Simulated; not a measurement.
# Se6P2Al2, RPBE: a self-consistent calculation at fixed positions

Program: an electronic-structure code (development build), plane waves with its own PAW datasets. The cell is a known structure type with other elements put in, at an estimated volume. It was generated, and needn't be a real material.

## Input

Lengths are in Å, energies in eV and positions fractional. Keys for the starting density, mixing and convergence are left out.

```yaml
crystal:
  lattice:
    - [0.0, 6.872218, 0.0]
    - [3.954617, -3.436109, 4.496557]
    - [3.954617, 3.436109, -4.496557]
  atoms:
    - { symbol: Se, position: [0.5, 0.3051, 0.3051] }
    - { symbol: Se, position: [0.5, 0.6949, 0.6949] }
    - { symbol: P, position: [0.3372, 0.3372, 0.6628] }
    - { symbol: P, position: [0.6628, 0.6628, 0.3372] }
    - { symbol: Al, position: [0.0, 0.7351, 0.7351] }
    - { symbol: Al, position: [0.0, 0.2649, 0.2649] }
    - { symbol: Se, position: [0.4647, 0.222, 0.778] }
    - { symbol: Se, position: [0.9793, 0.222, 0.778] }
    - { symbol: Se, position: [0.5353, 0.778, 0.222] }
    - { symbol: Se, position: [0.0207, 0.778, 0.222] }
kpoints:
  mp_grid: { grid: [4, 3, 3], shift: [0.0, 0.5, 0.5] }
magnetization:
  spin_polarized: false
scf:
  occupations: { method: fermi_dirac }
  lower_state_search: "off"
hamiltonian:
  pseudopotentials: { kind: paw }
  xc: rpbe
basis:
  ecutwfc: 420
```

## Result

- Free energy: -35445.2427 eV per cell, -3544.5243 eV per atom (its zero depends on the PAW datasets)
- Energy extrapolated to zero smearing: -35445.2422 eV per cell
- Valence electrons: 112
- k-points at the start of the run: 14
- Spin: not polarised

Electrons near each atom are the smooth valence density's integral over a sphere (radii in Å: Se 1.40, P 1.39, Al 1.40). The spheres may overlap, only waves up to 11 Å⁻¹ are summed, and the values aren't ionic charges.

| Atom | Electrons |
|---|---|
| Se 1 | 15.44 |
| Se 2 | 15.44 |
| P 3 | 6.23 |
| P 4 | 6.23 |
| Al 5 | 1.49 |
| Al 6 | 1.49 |
| Se 7 | 15.34 |
| Se 8 | 15.34 |
| Se 9 | 15.34 |
| Se 10 | 15.34 |

Long-wave Fourier components of the smooth valence density, as its integral over the cell times exp(-iG·r), in electrons:

| h k l | d, Å | Re | Im |
|---|---|---|---|
| 0 0 1 | 5.939 | -3.96 | 0.00 |
| 0 1 0 | 5.939 | -3.96 | 0.00 |
| 1 0 0 | 5.460 | -27.7 | 0.00 |
| 1 -1 1 | 5.460 | -27.7 | 0.00 |
| 1 0 1 | 5.188 | 18.6 | 0.00 |
| 1 -1 0 | 5.188 | 18.6 | 0.00 |
| 0 1 -1 | 4.497 | -23.6 | 0.00 |
| 0 1 1 | 3.955 | 34.5 | 0.00 |
| 2 -1 1 | 3.436 | -18.2 | 0.00 |
| 1 0 -1 | 3.398 | 3.79 | 0.00 |
| 1 1 0 | 3.398 | 3.79 | 0.00 |
| 1 -2 1 | 3.398 | 3.79 | 0.00 |
| 1 -1 2 | 3.398 | 3.79 | 0.00 |
| 1 0 2 | 3.203 | 14.8 | 0.00 |

This state isn't known to be the ground state.
